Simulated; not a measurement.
# BaO3Ti, a composed functional +U: a self-consistent calculation at fixed positions

Program: an electronic-structure code (development build), plane waves with its own PAW datasets. The cell matches entry 4124842 of the Crystallography Open Database, at 0.972 times its volume per atom.

## Input

Lengths are in Å, energies in eV and positions fractional. Keys for the starting density, mixing and convergence are left out.

```yaml
crystal:
  lattice:
    - [3.99610016, 0.0, 0.0]
    - [0.0, 3.99610016, 0.0]
    - [0.0, 0.0, 3.99610016]
  atoms:
    - { symbol: Ba, position: [0.0, 0.0, 0.0] }
    - { symbol: O, position: [0.5, 0.5, 0.0] }
    - { symbol: O, position: [0.0, 0.5, 0.5] }
    - { symbol: O, position: [0.5, 0.0, 0.5] }
    - { symbol: Ti, position: [0.5, 0.5, 0.5] }
kpoints:
  mp_grid: { grid: [5, 5, 5], shift: [0.0, 0.0, 0.0] }
magnetization:
  spin_polarized: false
scf:
  occupations: { method: fermi_dirac }
  lower_state_search: "off"
hamiltonian:
  pseudopotentials: { kind: paw }
  xc: { exchange: slater, correlation: lyp }
  hubbard:
    projectors: all-electron-ortho-atomic
    sites: [{ species: Ti, l: d, u: 4.65, j: 0.73 }]
basis:
  ecutwfc: 420
```

## Result

- Free energy: -9788.6676 eV per cell, -1957.7335 eV per atom (its zero depends on the PAW datasets)
- Energy extrapolated to zero smearing: -9788.6676 eV per cell
- Valence electrons: 40
- k-points at the start of the run: 10
- Spin: not polarised

Electrons near each atom are the smooth valence density's integral over a sphere (radii in Å: Ba 1.40, O 0.95, Ti 1.40). The spheres may overlap, only waves up to 11 Å⁻¹ are summed, and the values aren't ionic charges.

| Atom | Electrons |
|---|---|
| Ba 1 | 7.43 |
| O 2 | 5.67 |
| O 3 | 5.67 |
| O 4 | 5.67 |
| Ti 5 | 11.67 |

Eigenvalues of the Hubbard occupation matrices (for one spin):

- Ti 5 3d: 0.18 0.18 0.18 0.29 0.29

Long-wave Fourier components of the smooth valence density, as its integral over the cell times exp(-iG·r), in electrons:

| h k l | d, Å | Re | Im |
|---|---|---|---|
| 0 0 1 | 3.996 | -8.44 | 0.00 |
| 0 1 0 | 3.996 | -8.44 | 0.00 |
| 1 0 0 | 3.996 | -8.44 | 0.00 |
| 0 1 1 | 2.826 | 5.46 | 0.00 |
| 0 1 -1 | 2.826 | 5.46 | 0.00 |
| 1 0 1 | 2.826 | 5.46 | 0.00 |
| 1 0 -1 | 2.826 | 5.46 | 0.00 |
| 1 1 0 | 2.826 | 5.46 | 0.00 |
| 1 -1 0 | 2.826 | 5.46 | 0.00 |
| 1 1 1 | 2.307 | 6.96 | 0.00 |
| 1 1 -1 | 2.307 | 6.96 | 0.00 |
| 1 -1 1 | 2.307 | 6.96 | 0.00 |
| 1 -1 -1 | 2.307 | 6.96 | 0.00 |
| 0 0 2 | 1.998 | 14.6 | 0.00 |

This state isn't known to be the ground state.
